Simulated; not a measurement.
# Dy4Re2Ge4, r2SCAN: a self-consistent calculation at fixed positions

Program: an electronic-structure code (development build), plane waves with its own PAW datasets. The cell is a known structure type with other elements put in, at an estimated volume. It was generated, and needn't be a real material.

## Input

Lengths are in Å, energies in eV and positions fractional. Keys for the starting density, mixing and convergence are left out.

```yaml
crystal:
  lattice:
    - [7.067566, 0.0, 0.0]
    - [0.0, 7.067566, 0.0]
    - [0.0, 0.0, 4.038803]
  atoms:
    - { symbol: Dy, position: [0.17813, 0.67813, 0.5] }
    - { symbol: Dy, position: [0.32187, 0.17813, 0.5] }
    - { symbol: Dy, position: [0.82187, 0.32187, 0.5] }
    - { symbol: Dy, position: [0.67813, 0.82187, 0.5] }
    - { symbol: Re, position: [0.0, 0.0, 0.0] }
    - { symbol: Re, position: [0.5, 0.5, 0.0] }
    - { symbol: Ge, position: [0.37847, 0.87847, 0.0] }
    - { symbol: Ge, position: [0.12153, 0.37847, 0.0] }
    - { symbol: Ge, position: [0.62153, 0.12153, 0.0] }
    - { symbol: Ge, position: [0.87847, 0.62153, 0.0] }
kpoints:
  mp_grid: { grid: [3, 3, 5], shift: [0.5, 0.5, 0.5] }
magnetization:
  spin_polarized: false
scf:
  occupations: { method: cold, width: 0.1673 }
hamiltonian:
  pseudopotentials: { kind: paw }
  xc: r2scan
basis:
  ecutwfc: 500
```

## Result

- Free energy: -81431.0285 eV per cell, -8143.1028 eV per atom (its zero depends on the PAW datasets)
- Energy extrapolated to zero smearing: -81430.9210 eV per cell
- Valence electrons: 166
- k-points at the start of the run: 23 (the crystal's symmetry wasn't imposed)
- Spin: not polarised

Electrons near each atom are the smooth valence density's integral over a sphere (radii in Å: Dy 1.40, Re 1.40, Ge 1.40). The spheres may overlap, only waves up to 11 Å⁻¹ are summed, and the values aren't ionic charges.

| Atom | Electrons |
|---|---|
| Dy 1 | 17.91 |
| Dy 2 | 17.91 |
| Dy 3 | 17.91 |
| Dy 4 | 17.91 |
| Re 5 | 13.34 |
| Re 6 | 13.34 |
| Ge 7 | 13.26 |
| Ge 8 | 13.25 |
| Ge 9 | 13.25 |
| Ge 10 | 13.26 |

Long-wave Fourier components of the smooth valence density, as its integral over the cell times exp(-iG·r), in electrons:

| h k l | d, Å | Re | Im |
|---|---|---|---|
| 1 1 0 | 4.997 | -13.7 | 0.00 |
| 1 -1 0 | 4.997 | -13.7 | 0.00 |
| 0 0 1 | 4.039 | 5.78 | 0.00 |
| 0 2 0 | 3.534 | -13.6 | 0.00 |
| 2 0 0 | 3.534 | -13.6 | 0.00 |
| 0 1 1 | 3.507 | 0.00 | 0.02 |
| 0 1 -1 | 3.507 | 0.00 | 0.02 |
| 1 2 0 | 3.161 | -9.19 | 0.00 |
| 1 -2 0 | 3.161 | 9.19 | 0.00 |
| 2 1 0 | 3.161 | 9.19 | -0.01 |
| 2 -1 0 | 3.161 | -9.19 | 0.01 |
| 1 1 1 | 3.141 | 6.35 | -0.04 |
| 1 1 -1 | 3.141 | 6.35 | -0.04 |
| 1 -1 1 | 3.141 | 6.35 | -0.04 |

This state isn't known to be the ground state.
